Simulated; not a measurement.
# KF6RhRb2, a composed functional: a self-consistent calculation at fixed positions

Program: an electronic-structure code (development build), plane waves with its own PAW datasets. The cell matches entry 1539954 of the Crystallography Open Database, at 1.006 times its volume per atom.

## Input

Lengths are in Å, energies in eV and positions fractional. Keys for the starting density, mixing and convergence are left out.

```yaml
crystal:
  lattice:
    - [0.0, 4.446981, 4.446981]
    - [4.446981, 0.0, 4.446981]
    - [4.446981, 4.446981, 0.0]
  atoms:
    - { symbol: K, position: [0.5, 0.5, 0.5] }
    - { symbol: F, position: [0.776, 0.224, 0.224] }
    - { symbol: F, position: [0.224, 0.776, 0.224] }
    - { symbol: F, position: [0.224, 0.776, 0.776] }
    - { symbol: F, position: [0.776, 0.224, 0.776] }
    - { symbol: F, position: [0.224, 0.224, 0.776] }
    - { symbol: F, position: [0.776, 0.776, 0.224] }
    - { symbol: Rh, position: [0.0, 0.0, 0.0] }
    - { symbol: Rb, position: [0.25, 0.25, 0.25] }
    - { symbol: Rb, position: [0.75, 0.75, 0.75] }
kpoints:
  mp_grid: { grid: [4, 4, 4], shift: [0.0, 0.0, 0.0] }
magnetization:
  spin_polarized: false
scf:
  occupations: { method: fermi_dirac, width: 0.0853 }
  lower_state_search: "off"
hamiltonian:
  pseudopotentials: { kind: paw }
  xc: { exchange: rpbe, correlation: lda }
basis:
  ecutwfc: 420
```

## Result

- Free energy: -19582.2540 eV per cell, -1958.2254 eV per atom (its zero depends on the PAW datasets)
- Energy extrapolated to zero smearing: -19582.2540 eV per cell
- Valence electrons: 86
- k-points at the start of the run: 8
- Spin: not polarised

Electrons near each atom are the smooth valence density's integral over a sphere (radii in Å: K 1.40, F 0.96, Rh 1.40, Rb 1.40). The spheres may overlap, only waves up to 11 Å⁻¹ are summed, and the values aren't ionic charges.

| Atom | Electrons |
|---|---|
| K 1 | 7.97 |
| F 2 | 6.74 |
| F 3 | 6.74 |
| F 4 | 6.74 |
| F 5 | 6.74 |
| F 6 | 6.74 |
| F 7 | 6.74 |
| Rh 8 | 16.57 |
| Rb 9 | 7.46 |
| Rb 10 | 7.46 |

Long-wave Fourier components of the smooth valence density, as its integral over the cell times exp(-iG·r), in electrons:

| h k l | d, Å | Re | Im |
|---|---|---|---|
| 0 0 1 | 5.135 | 13.4 | 0.00 |
| 0 1 0 | 5.135 | 13.4 | 0.00 |
| 1 0 0 | 5.135 | 13.4 | 0.00 |
| 1 1 1 | 5.135 | 13.4 | 0.00 |
| 0 1 1 | 4.447 | 21.3 | 0.00 |
| 1 0 1 | 4.447 | 21.3 | 0.00 |
| 1 1 0 | 4.447 | 21.3 | 0.00 |
| 0 1 -1 | 3.144 | 14.9 | 0.00 |
| 1 0 -1 | 3.144 | 14.9 | 0.00 |
| 1 1 2 | 3.144 | 14.9 | 0.00 |
| 1 -1 0 | 3.144 | 14.9 | 0.00 |
| 1 2 1 | 3.144 | 14.9 | 0.00 |
| 2 1 1 | 3.144 | 14.9 | 0.00 |
| 0 1 2 | 2.682 | 3.50 | 0.00 |

This state isn't known to be the ground state.
